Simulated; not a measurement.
# Ba4Si4N8, r2SCAN: a self-consistent calculation at fixed positions

Program: an electronic-structure code (development build), plane waves with its own PAW datasets. The cell is disordered. It was generated, and needn't be a real material.

## Input

Lengths are in Å, energies in eV and positions fractional. Keys for the starting density, mixing and convergence are left out.

```yaml
crystal:
  lattice:
    - [6.292725, -0.796148, 0.340735]
    - [0.365019, 7.084122, 0.692892]
    - [0.224793, -0.349806, 5.853847]
  atoms:
    - { symbol: Ba, position: [0.030473, 0.233675, 0.117277] }
    - { symbol: Ba, position: [0.235756, 0.466998, 0.583533] }
    - { symbol: Ba, position: [0.554185, 0.455384, 0.049432] }
    - { symbol: Ba, position: [0.626811, 0.983583, 0.843789] }
    - { symbol: Si, position: [0.104822, 0.848529, 0.258444] }
    - { symbol: Si, position: [0.342989, 0.075974, 0.498291] }
    - { symbol: Si, position: [0.847168, 0.656534, 0.691281] }
    - { symbol: Si, position: [0.671837, 0.348468, 0.535411] }
    - { symbol: "N", position: [0.395029, 0.780604, 0.340764] }
    - { symbol: "N", position: [0.181407, 0.611011, 0.096425] }
    - { symbol: "N", position: [0.976035, 0.98423, 0.532393] }
    - { symbol: "N", position: [0.601935, 0.122963, 0.262805] }
    - { symbol: "N", position: [0.693999, 0.637127, 0.403039] }
    - { symbol: "N", position: [0.779764, 0.851317, 0.23918] }
    - { symbol: "N", position: [0.905316, 0.631525, 0.177546] }
    - { symbol: "N", position: [0.204431, 0.805665, 0.889441] }
kpoints:
  mp_grid: { grid: [3, 3, 3], shift: [0.0, 0.0, 0.0] }
magnetization:
  spin_polarized: false
scf:
  occupations: { method: fermi_dirac }
  lower_state_search: "off"
hamiltonian:
  pseudopotentials: { kind: paw }
  xc: r2scan
basis:
  ecutwfc: 500
```

## Result

- Free energy: -29475.8707 eV per cell, -1842.2419 eV per atom (its zero depends on the PAW datasets)
- Energy extrapolated to zero smearing: -29475.7266 eV per cell
- Valence electrons: 96
- k-points at the start of the run: 14
- Spin: not polarised

Electrons near each atom are the smooth valence density's integral over a sphere (radii in Å: Ba 1.40, Si 1.40, N 1.02). The spheres may overlap, only waves up to 11 Å⁻¹ are summed, and the values aren't ionic charges.

| Atom | Electrons |
|---|---|
| Ba 1 | 7.46 |
| Ba 2 | 7.53 |
| Ba 3 | 7.55 |
| Ba 4 | 7.49 |
| Si 5 | 3.92 |
| Si 6 | 3.27 |
| Si 7 | 3.28 |
| Si 8 | 3.30 |
| N 9 | 4.55 |
| N 10 | 4.70 |
| N 11 | 4.57 |
| N 12 | 4.62 |
| N 13 | 4.69 |
| N 14 | 4.54 |
| N 15 | 4.72 |
| N 16 | 4.47 |

Long-wave Fourier components of the smooth valence density, as the integral over the cell of the density times exp(-iG·r), in electrons:

| h k l | d, Å | Re | Im |
|---|---|---|---|
| 0 1 0 | 7.103 | -2.01 | 10.2 |
| 1 0 0 | 6.304 | -0.04 | 3.25 |
| 0 0 1 | 5.833 | 1.52 | -15.1 |
| 1 -1 0 | 4.896 | -0.30 | 2.22 |
| 0 1 1 | 4.615 | 1.11 | 1.61 |
| 1 1 0 | 4.553 | 1.17 | 8.14 |
| 1 0 1 | 4.517 | 5.77 | -1.76 |
| 0 1 -1 | 4.408 | -5.65 | -2.41 |
| 1 0 -1 | 4.079 | -3.93 | 1.63 |
| 1 -1 1 | 3.840 | -8.32 | -1.65 |
| 1 1 1 | 3.784 | -0.60 | 2.61 |
| 1 -1 -1 | 3.666 | -5.63 | 1.57 |
| 0 2 0 | 3.551 | 3.54 | -2.32 |
| 1 1 -1 | 3.421 | 4.42 | 0.41 |

This state isn't known to be the ground state.
